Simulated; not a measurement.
# S8Ga2In2Cd2Ir, r2SCAN: a self-consistent calculation at fixed positions

Program: an electronic-structure code (development build), plane waves with its own PAW datasets. The cell is a crystal's, with a point defect. It was generated, and needn't be a real material.

## Input

Lengths are in Å, energies in eV and positions fractional. Keys for the starting density, mixing and convergence are left out.

```yaml
crystal:
  lattice:
    - [5.770128, 3.321379, -0.029104]
    - [-1.916326, 3.309167, -0.001865]
    - [3.798959, -0.026452, 12.370168]
  atoms:
    - { symbol: S, position: [0.313117, 0.669658, 0.332973] }
    - { symbol: S, position: [0.822093, 0.144214, 0.326913] }
    - { symbol: S, position: [0.10643, 0.551482, 0.09485] }
    - { symbol: S, position: [0.611171, 0.000477, 0.108167] }
    - { symbol: Ga, position: [0.030634, 0.655539, 0.287688] }
    - { symbol: Ga, position: [0.4848, 0.144762, 0.292273] }
    - { symbol: In, position: [0.25418, 0.438914, 0.808532] }
    - { symbol: In, position: [0.765606, 0.94867, 0.808419] }
    - { symbol: Cd, position: [0.226157, 0.739825, 0.53418] }
    - { symbol: Cd, position: [0.737551, 0.252758, 0.530127] }
    - { symbol: S, position: [0.380447, 0.00309, 0.925987] }
    - { symbol: S, position: [0.868661, 0.466164, 0.90563] }
    - { symbol: S, position: [0.359823, 0.284535, 0.609738] }
    - { symbol: S, position: [0.85857, 0.833294, 0.606702] }
    - { symbol: Ir, position: [0.467386, 0.466899, 0.042715] }
kpoints:
  mp_grid: { grid: [3, 5, 2], shift: [0.0, 0.0, 0.0] }
magnetization:
  spin_polarized: false
scf:
  occupations: { method: fermi_dirac }
  lower_state_search: "off"
hamiltonian:
  pseudopotentials: { kind: paw }
  xc: r2scan
basis:
  ecutwfc: 500
```

## Result

- Free energy: -54539.4829 eV per cell, -3635.9655 eV per atom (its zero depends on the PAW datasets)
- Energy extrapolated to zero smearing: -54539.4026 eV per cell
- Valence electrons: 157
- k-points at the start of the run: 16
- Spin: not polarised

Electrons near each atom are the smooth valence density's integral over a sphere (radii in Å: S 1.32, Ga 1.40, In 1.40, Cd 1.40, Ir 1.40). The spheres may overlap, only waves up to 11 Å⁻¹ are summed, and the values aren't ionic charges.

| Atom | Electrons |
|---|---|
| S 1 | 5.72 |
| S 2 | 5.46 |
| S 3 | 5.30 |
| S 4 | 5.46 |
| Ga 5 | 12.41 |
| Ga 6 | 12.43 |
| In 7 | 11.49 |
| In 8 | 11.51 |
| Cd 9 | 18.99 |
| Cd 10 | 18.99 |
| S 11 | 5.41 |
| S 12 | 5.38 |
| S 13 | 5.56 |
| S 14 | 5.62 |
| Ir 15 | 16.07 |

Long-wave Fourier components of the smooth valence density, as its integral over the cell times exp(-iG·r), in electrons:

| h k l | d, Å | Re | Im |
|---|---|---|---|
| 0 0 1 | 12.383 | -14.8 | -1.65 |
| 1 0 0 | 6.444 | -12.6 | -6.16 |
| 1 0 1 | 6.415 | -18.6 | 2.72 |
| 0 0 2 | 6.192 | 13.3 | 1.90 |
| 1 0 -1 | 5.205 | -10.3 | -6.90 |
| 1 0 2 | 5.160 | -12.5 | 6.45 |
| 0 0 3 | 4.128 | -11.6 | 23.4 |
| 1 0 -2 | 3.991 | -9.59 | -5.74 |
| 1 0 3 | 3.958 | -10.3 | 3.02 |
| 0 1 -1 | 3.780 | -12.5 | -3.92 |
| 0 1 0 | 3.779 | -10.4 | -2.54 |
| 0 1 -2 | 3.471 | -11.7 | -7.84 |
| 0 1 1 | 3.469 | -9.05 | -0.21 |
| 2 0 1 | 3.329 | 23.0 | -33.9 |

This state isn't known to be the ground state.
